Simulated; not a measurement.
# Zn2O4I, r2SCAN with spin-orbit coupling: a self-consistent calculation at fixed positions

Program: an electronic-structure code (development build), plane waves with its own PAW datasets. The cell is a crystal's, with a point defect. It was generated, and needn't be a real material.

## Input

Lengths are in Å, energies in eV and positions fractional. Keys for the starting density, mixing and convergence are left out.

```yaml
crystal:
  lattice:
    - [3.802132, 0.06939, -0.047272]
    - [0.06939, 3.543852, -0.008551]
    - [-0.114087, -0.020636, 9.022316]
  atoms:
    - { symbol: Zn, position: [0.509772, 0.494137, 0.732954] }
    - { symbol: Zn, position: [0.514395, 0.524926, 0.260962] }
    - { symbol: O, position: [0.499024, 0.994091, 0.850327] }
    - { symbol: O, position: [0.032144, 0.484565, 0.847273] }
    - { symbol: O, position: [0.496143, 0.002567, 0.154942] }
    - { symbol: O, position: [0.98705, 0.515298, 0.152339] }
    - { symbol: I, position: [0.009508, 0.964028, 0.49903] }
kpoints:
  mp_grid: { grid: [5, 5, 2], shift: [0.0, 0.5, 0.5] }
magnetization:
  noncollinear: true
  spin_orbit: true
scf:
  occupations: { method: fermi_dirac }
hamiltonian:
  pseudopotentials: { kind: paw_fr }
  xc: r2scan
total_charge: -1
basis:
  ecutwfc: 500
```

## Result

- Free energy: -16418.9126 eV per cell, -2345.5589 eV per atom (its zero depends on the PAW datasets)
- Energy extrapolated to zero smearing: -16418.7925 eV per cell
- Valence electrons: 66
- k-points at the start of the run: 25
- Spin: spinor wavefunctions, with every site's spin moment under 0.01 μB

Electrons near each atom are the smooth valence density's integral over a sphere (radii in Å: Zn 1.40, O 0.95, I 1.40). The spheres may overlap, only waves up to 11 Å⁻¹ are summed, and the values aren't ionic charges.

| Atom | Electrons |
|---|---|
| Zn 1 | 11.23 |
| Zn 2 | 11.38 |
| O 3 | 5.38 |
| O 4 | 5.33 |
| O 5 | 5.42 |
| O 6 | 5.35 |
| I 7 | 15.20 |

Long-wave Fourier components of the smooth valence density, as its integral over the cell times exp(-iG·r), in electrons:

| h k l | d, Å | Re | Im |
|---|---|---|---|
| 0 0 1 | 9.020 | -4.28 | -0.24 |
| 0 0 2 | 4.510 | -13.3 | -0.49 |
| 1 0 0 | 3.799 | -6.48 | -0.06 |
| 0 1 0 | 3.542 | -6.51 | 3.78 |
| 1 0 -1 | 3.533 | -11.3 | 0.20 |
| 1 0 1 | 3.470 | -8.57 | 0.13 |
| 0 1 -1 | 3.301 | -11.3 | -2.24 |
| 0 1 1 | 3.292 | -6.84 | -2.72 |
| 0 0 3 | 3.007 | -22.6 | 0.45 |
| 1 0 -2 | 2.942 | 25.2 | -2.18 |
| 1 0 2 | 2.871 | 26.9 | -1.02 |
| 0 1 -2 | 2.791 | 24.7 | 0.34 |
| 0 1 2 | 2.780 | 25.2 | 1.97 |
| 1 1 0 | 2.641 | 8.26 | -0.35 |

A later search on this cell and these settings reached a state 179 meV per atom lower, so the state above isn't the ground state.
